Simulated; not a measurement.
# SnNbRh, PBE: a self-consistent calculation at fixed positions

Program: an electronic-structure code (development build), plane waves with its own PAW datasets. The cell matches entry 1523921 of the Crystallography Open Database, at 0.992 times its volume per atom.

## Input

Lengths are in Å, energies in eV and positions fractional. Keys for the starting density, mixing and convergence are left out.

```yaml
crystal:
  lattice:
    - [0.0, 3.057507, 3.057507]
    - [3.057507, 0.0, 3.057507]
    - [3.057507, 3.057507, 0.0]
  atoms:
    - { symbol: Sn, position: [0.25, 0.25, 0.25] }
    - { symbol: Nb, position: [0.0, 0.0, 0.0] }
    - { symbol: Rh, position: [0.5, 0.5, 0.5] }
kpoints:
  mp_grid: { grid: [5, 5, 5], shift: [0.0, 0.0, 0.0] }
magnetization:
  spin_polarized: false
scf:
  occupations: { method: fermi_dirac, width: 0.1228 }
  lower_state_search: "off"
hamiltonian:
  pseudopotentials: { kind: paw }
  xc: pbe
basis:
  ecutwfc: 420
```

## Result

- Free energy: -16978.2094 eV per cell, -5659.4031 eV per atom (its zero depends on the PAW datasets)
- Energy extrapolated to zero smearing: -16978.1264 eV per cell
- Valence electrons: 44
- k-points at the start of the run: 10
- Spin: not polarised

Electrons near each atom are the smooth valence density's integral over a sphere (radii in Å: Sn 1.40, Nb 1.40, Rh 1.40). The spheres may overlap, only waves up to 11 Å⁻¹ are summed, and the values aren't ionic charges.

| Atom | Electrons |
|---|---|
| Sn 1 | 12.90 |
| Nb 2 | 11.36 |
| Rh 3 | 16.35 |

Long-wave Fourier components of the smooth valence density, as its integral over the cell times exp(-iG·r), in electrons:

| h k l | d, Å | Re | Im |
|---|---|---|---|
| 0 0 1 | 3.530 | -4.18 | -9.24 |
| 0 1 0 | 3.530 | -4.18 | -9.24 |
| 1 0 0 | 3.530 | -4.18 | -9.24 |
| 1 1 1 | 3.530 | -4.18 | 9.24 |
| 0 1 1 | 3.058 | 9.42 | 0.00 |
| 1 0 1 | 3.058 | 9.42 | 0.00 |
| 1 1 0 | 3.058 | 9.42 | 0.00 |
| 0 1 -1 | 2.162 | 17.5 | 0.00 |
| 1 0 -1 | 2.162 | 17.5 | 0.00 |
| 1 1 2 | 2.162 | 17.5 | 0.00 |
| 1 -1 0 | 2.162 | 17.5 | 0.00 |
| 1 2 1 | 2.162 | 17.5 | 0.00 |
| 2 1 1 | 2.162 | 17.5 | 0.00 |
| 0 1 2 | 1.844 | -2.62 | 4.55 |

This state isn't known to be the ground state.
